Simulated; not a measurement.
# Ba3MgTa2O9, a composed functional: a self-consistent calculation at fixed positions

Program: an electronic-structure code (development build), plane waves with its own PAW datasets. The cell is strained, with displaced atoms. It was generated, and needn't be a real material.

## Input

Lengths are in Å, energies in eV and positions fractional. Keys for the starting density, mixing and convergence are left out.

```yaml
crystal:
  lattice:
    - [5.765281, 0.005132, 0.01363]
    - [-2.878191, 5.077247, 0.001636]
    - [0.016746, 0.011989, 7.215654]
  atoms:
    - { symbol: Ba, position: [0.294533, 0.671608, 0.6971] }
    - { symbol: Ba, position: [0.688161, 0.342188, 0.346421] }
    - { symbol: Ba, position: [0.998415, 0.984823, 0.021618] }
    - { symbol: Mg, position: [0.030776, 0.984349, 0.498558] }
    - { symbol: Ta, position: [0.342381, 0.686573, 0.171552] }
    - { symbol: Ta, position: [0.652429, 0.316643, 0.824999] }
    - { symbol: O, position: [0.491054, 0.997789, 0.028801] }
    - { symbol: O, position: [0.991321, 0.524538, 0.005352] }
    - { symbol: O, position: [0.508877, 0.515317, 0.011289] }
    - { symbol: O, position: [0.169916, 0.369671, 0.331319] }
    - { symbol: O, position: [0.634387, 0.838851, 0.327157] }
    - { symbol: O, position: [0.158593, 0.823816, 0.32578] }
    - { symbol: O, position: [0.357017, 0.17967, 0.67057] }
    - { symbol: O, position: [0.839325, 0.683929, 0.703632] }
    - { symbol: O, position: [0.833851, 0.190692, 0.669098] }
kpoints:
  mp_grid: { grid: [4, 4, 3], shift: [0.0, 0.5, 0.5] }
magnetization:
  spin_polarized: false
scf:
  occupations: { method: cold, width: 0.2505 }
  lower_state_search: "off"
hamiltonian:
  pseudopotentials: { kind: paw }
  xc: { exchange: { pbe: 0.13, rpbe: 0.87 }, correlation: pbe }
basis:
  ecutwfc: 420
```

## Result

- Free energy: -44827.3898 eV per cell, -2988.4927 eV per atom (its zero depends on the PAW datasets)
- Energy extrapolated to zero smearing: -44827.3898 eV per cell
- Valence electrons: 120
- k-points at the start of the run: 24
- Spin: not polarised

Electrons near each atom are the smooth valence density's integral over a sphere (radii in Å: Ba 1.40, Mg 1.40, Ta 1.40, O 0.95). The spheres may overlap, only waves up to 11 Å⁻¹ are summed, and the values aren't ionic charges.

| Atom | Electrons |
|---|---|
| Ba 1 | 7.43 |
| Ba 2 | 7.41 |
| Ba 3 | 7.43 |
| Mg 4 | 9.44 |
| Ta 5 | 12.23 |
| Ta 6 | 11.76 |
| O 7 | 5.82 |
| O 8 | 5.74 |
| O 9 | 5.73 |
| O 10 | 5.71 |
| O 11 | 5.77 |
| O 12 | 5.80 |
| O 13 | 5.79 |
| O 14 | 5.70 |
| O 15 | 5.72 |

Long-wave Fourier components of the smooth valence density, as its integral over the cell times exp(-iG·r), in electrons:

| h k l | d, Å | Re | Im |
|---|---|---|---|
| 0 0 1 | 7.216 | 3.73 | -1.47 |
| 0 1 0 | 5.080 | -1.22 | 3.89 |
| 1 0 0 | 5.018 | -1.41 | -1.91 |
| 1 -1 0 | 5.010 | -6.88 | -4.60 |
| 0 1 1 | 4.160 | 3.91 | 2.09 |
| 0 1 -1 | 4.147 | -24.9 | 4.47 |
| 1 0 1 | 4.131 | -24.5 | 2.26 |
| 1 -1 1 | 4.120 | 5.82 | 1.59 |
| 1 -1 -1 | 4.111 | -24.1 | 0.13 |
| 1 0 -1 | 4.109 | 0.91 | 0.61 |
| 0 0 2 | 3.608 | -5.37 | -1.28 |
| 0 1 2 | 2.946 | 14.7 | -4.00 |
| 1 0 2 | 2.937 | 1.43 | 0.29 |
| 0 1 -2 | 2.937 | 3.20 | 2.43 |

This state isn't known to be the ground state.
